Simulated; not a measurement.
# Al2O2Cl2, PBE: a self-consistent calculation at fixed positions

Program: an electronic-structure code (development build), plane waves with its own PAW datasets. The cell is strained, with displaced atoms. It was generated, and needn't be a real material.

## Input

Lengths are in Å, energies in eV and positions fractional. Keys for the starting density, mixing and convergence are left out.

```yaml
crystal:
  lattice:
    - [3.631494, -0.019844, -0.029065]
    - [-0.019789, 3.642773, -0.091714]
    - [-0.061582, -0.194861, 7.703714]
  atoms:
    - { symbol: Al, position: [0.998396, 0.468699, 0.039218] }
    - { symbol: Al, position: [0.456743, 0.980484, 0.951773] }
    - { symbol: O, position: [0.032621, 0.008085, 0.953548] }
    - { symbol: O, position: [0.449496, 0.488681, 0.058369] }
    - { symbol: Cl, position: [0.995984, 2.2e-05, 0.311485] }
    - { symbol: Cl, position: [0.516571, 0.562287, 0.723492] }
kpoints:
  mp_grid: { grid: [5, 5, 3], shift: [0.5, 0.5, 0.0] }
magnetization:
  spin_polarized: false
scf:
  occupations: { method: fermi_dirac }
  lower_state_search: "off"
hamiltonian:
  pseudopotentials: { kind: paw }
  xc: pbe
basis:
  ecutwfc: 420
```

## Result

- Free energy: -4373.3101 eV per cell, -728.8850 eV per atom (its zero depends on the PAW datasets)
- Energy extrapolated to zero smearing: -4373.3101 eV per cell
- Valence electrons: 32
- k-points at the start of the run: 38
- Spin: not polarised

Electrons near each atom are the smooth valence density's integral over a sphere (radii in Å: Al 1.40, O 0.95, Cl 1.28). The spheres may overlap, only waves up to 11 Å⁻¹ are summed, and the values aren't ionic charges.

| Atom | Electrons |
|---|---|
| Al 1 | 3.79 |
| Al 2 | 4.08 |
| O 3 | 6.01 |
| O 4 | 5.91 |
| Cl 5 | 6.16 |
| Cl 6 | 6.25 |

Long-wave Fourier components of the smooth valence density, as its integral over the cell times exp(-iG·r), in electrons:

| h k l | d, Å | Re | Im |
|---|---|---|---|
| 0 0 1 | 7.696 | 11.5 | -0.02 |
| 0 0 2 | 3.848 | 1.74 | 1.34 |
| 0 1 0 | 3.639 | 0.40 | 1.05 |
| 1 0 0 | 3.631 | 0.21 | -2.33 |
| 0 1 -1 | 3.356 | 0.90 | 3.18 |
| 1 0 -1 | 3.305 | -0.06 | 2.22 |
| 1 0 1 | 3.263 | -1.08 | -7.51 |
| 0 1 1 | 3.227 | -2.35 | -4.65 |
| 0 1 -2 | 2.713 | 0.66 | -9.87 |
| 1 0 -2 | 2.663 | 1.46 | -9.57 |
| 1 0 2 | 2.619 | 0.80 | 5.11 |
| 1 -1 0 | 2.585 | 13.2 | 1.29 |
| 0 1 2 | 2.580 | 0.97 | 6.29 |
| 0 0 3 | 2.565 | 8.32 | -1.66 |

This state isn't known to be the ground state.
